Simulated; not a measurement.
# SnF2N2H3, r2SCAN: a self-consistent calculation at fixed positions

Program: an electronic-structure code (development build), plane waves with its own PAW datasets. The cell is a crystal's, with a point defect. It was generated, and needn't be a real material.

## Input

Lengths are in Å, energies in eV and positions fractional. Keys for the starting density, mixing and convergence are left out.

```yaml
crystal:
  lattice:
    - [-0.018556, 3.261488, 0.012399]
    - [5.370478, -1.661283, 0.03381]
    - [1.33259, -0.026317, -4.845244]
  atoms:
    - { symbol: Sn, position: [0.982748, 0.009389, 0.994973] }
    - { symbol: F, position: [0.843276, 0.764455, 0.741498] }
    - { symbol: F, position: [0.089322, 0.235955, 0.242914] }
    - { symbol: "N", position: [0.602656, 0.19071, 0.782406] }
    - { symbol: "N", position: [0.420081, 0.795563, 0.234072] }
    - { symbol: H, position: [0.596211, 0.227955, 0.590545] }
    - { symbol: H, position: [0.370035, 0.779692, 0.430842] }
    - { symbol: H, position: [0.704104, 0.402998, 0.795502] }
kpoints:
  mp_grid: { grid: [6, 4, 4], shift: [0.0, 0.0, 0.0] }
magnetization:
  spin_polarized: false
scf:
  occupations: { method: fermi_dirac }
  lower_state_search: "off"
hamiltonian:
  pseudopotentials: { kind: paw }
  xc: r2scan
total_charge: 2
basis:
  ecutwfc: 500
```

## Result

- Free energy: -8477.4867 eV per cell, -1059.6858 eV per atom (its zero depends on the PAW datasets)
- Energy extrapolated to zero smearing: -8477.4025 eV per cell
- Valence electrons: 39
- k-points at the start of the run: 52
- Spin: not polarised

Electrons near each atom are the smooth valence density's integral over a sphere (radii in Å: Sn 1.40, F 0.96, N 1.02, H 0.66). The spheres may overlap, only waves up to 11 Å⁻¹ are summed, and the values aren't ionic charges.

| Atom | Electrons |
|---|---|
| Sn 1 | 12.55 |
| F 2 | 6.54 |
| F 3 | 6.55 |
| N 4 | 5.19 |
| N 5 | 4.59 |
| H 6 | 1.08 |
| H 7 | 0.98 |
| H 8 | 0.68 |

Long-wave Fourier components of the smooth valence density, as its integral over the cell times exp(-iG·r), in electrons:

| h k l | d, Å | Re | Im |
|---|---|---|---|
| 0 1 0 | 5.180 | 14.5 | -1.09 |
| 0 0 1 | 4.855 | 10.9 | 1.22 |
| 0 1 1 | 4.111 | 6.00 | -1.50 |
| 0 1 -1 | 3.159 | 12.3 | -1.65 |
| 1 -1 0 | 3.119 | 10.0 | 2.98 |
| 1 0 0 | 3.103 | 9.25 | 3.56 |
| 1 -1 -1 | 2.732 | -3.79 | 0.51 |
| 1 0 1 | 2.701 | -3.71 | -0.56 |
| 0 2 0 | 2.590 | -7.97 | -0.72 |
| 0 2 1 | 2.578 | 8.78 | -0.52 |
| 1 0 -1 | 2.535 | 17.0 | 2.20 |
| 1 -1 1 | 2.528 | 16.6 | 2.16 |
| 0 1 2 | 2.455 | 5.61 | 0.30 |
| 0 0 2 | 2.428 | -7.49 | 0.21 |

This state isn't known to be the ground state.
